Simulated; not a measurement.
# Ge2Ag2Ba, a composed functional: a self-consistent calculation at fixed positions

Program: an electronic-structure code (development build), plane waves with its own PAW datasets. The cell is strained, with displaced atoms. It was generated, and needn't be a real material.

## Input

Lengths are in Å, energies in eV and positions fractional. Keys for the starting density, mixing and convergence are left out.

```yaml
crystal:
  lattice:
    - [0.010825, 4.397297, -0.121123]
    - [4.612535, 0.010825, -0.071474]
    - [2.395093, 2.345416, -5.508769]
  atoms:
    - { symbol: Ge, position: [0.387332, 0.397493, 0.233065] }
    - { symbol: Ge, position: [0.620839, 0.572773, 0.798028] }
    - { symbol: Ag, position: [0.808835, 0.246216, 0.490633] }
    - { symbol: Ag, position: [0.199401, 0.68223, 0.522366] }
    - { symbol: Ba, position: [0.034219, 0.016568, 0.955877] }
kpoints:
  mp_grid: { grid: [5, 4, 4], shift: [0.5, 0.5, 0.0] }
magnetization:
  spin_polarized: false
scf:
  occupations: { method: fermi_dirac }
  lower_state_search: "off"
hamiltonian:
  pseudopotentials: { kind: paw }
  xc: { exchange: { slater: 0.62, b88: 0.38 }, correlation: pbe }
basis:
  ecutwfc: 420
```

## Result

- Free energy: -29234.8351 eV per cell, -5846.9670 eV per atom (its zero depends on the PAW datasets)
- Energy extrapolated to zero smearing: -29234.8082 eV per cell
- Valence electrons: 76
- k-points at the start of the run: 40
- Spin: not polarised

Electrons near each atom are the smooth valence density's integral over a sphere (radii in Å: Ge 1.40, Ag 1.40, Ba 1.40). The spheres may overlap, only waves up to 11 Å⁻¹ are summed, and the values aren't ionic charges.

| Atom | Electrons |
|---|---|
| Ge 1 | 13.09 |
| Ge 2 | 13.09 |
| Ag 3 | 18.15 |
| Ag 4 | 18.18 |
| Ba 5 | 7.43 |

Long-wave Fourier components of the smooth valence density, as its integral over the cell times exp(-iG·r), in electrons:

| h k l | d, Å | Re | Im |
|---|---|---|---|
| 0 0 1 | 5.405 | -21.3 | 2.77 |
| 0 1 1 | 4.289 | -7.06 | 1.59 |
| 0 1 0 | 4.195 | -19.7 | -3.73 |
| 1 0 1 | 4.148 | -19.9 | 3.05 |
| 1 0 0 | 3.995 | -1.35 | -0.93 |
| 1 1 1 | 3.186 | 0.25 | -4.47 |
| 1 -1 0 | 3.175 | -1.96 | 3.71 |
| 0 1 2 | 2.882 | 13.6 | 0.27 |
| 1 0 2 | 2.862 | 14.0 | -1.07 |
| 1 1 2 | 2.820 | 27.6 | 3.05 |
| 0 1 -1 | 2.798 | 15.7 | 1.97 |
| 1 -1 1 | 2.759 | 32.1 | -7.81 |
| 1 -1 -1 | 2.717 | 25.0 | -5.77 |
| 1 0 -1 | 2.715 | 1.53 | -0.79 |

This state isn't known to be the ground state.
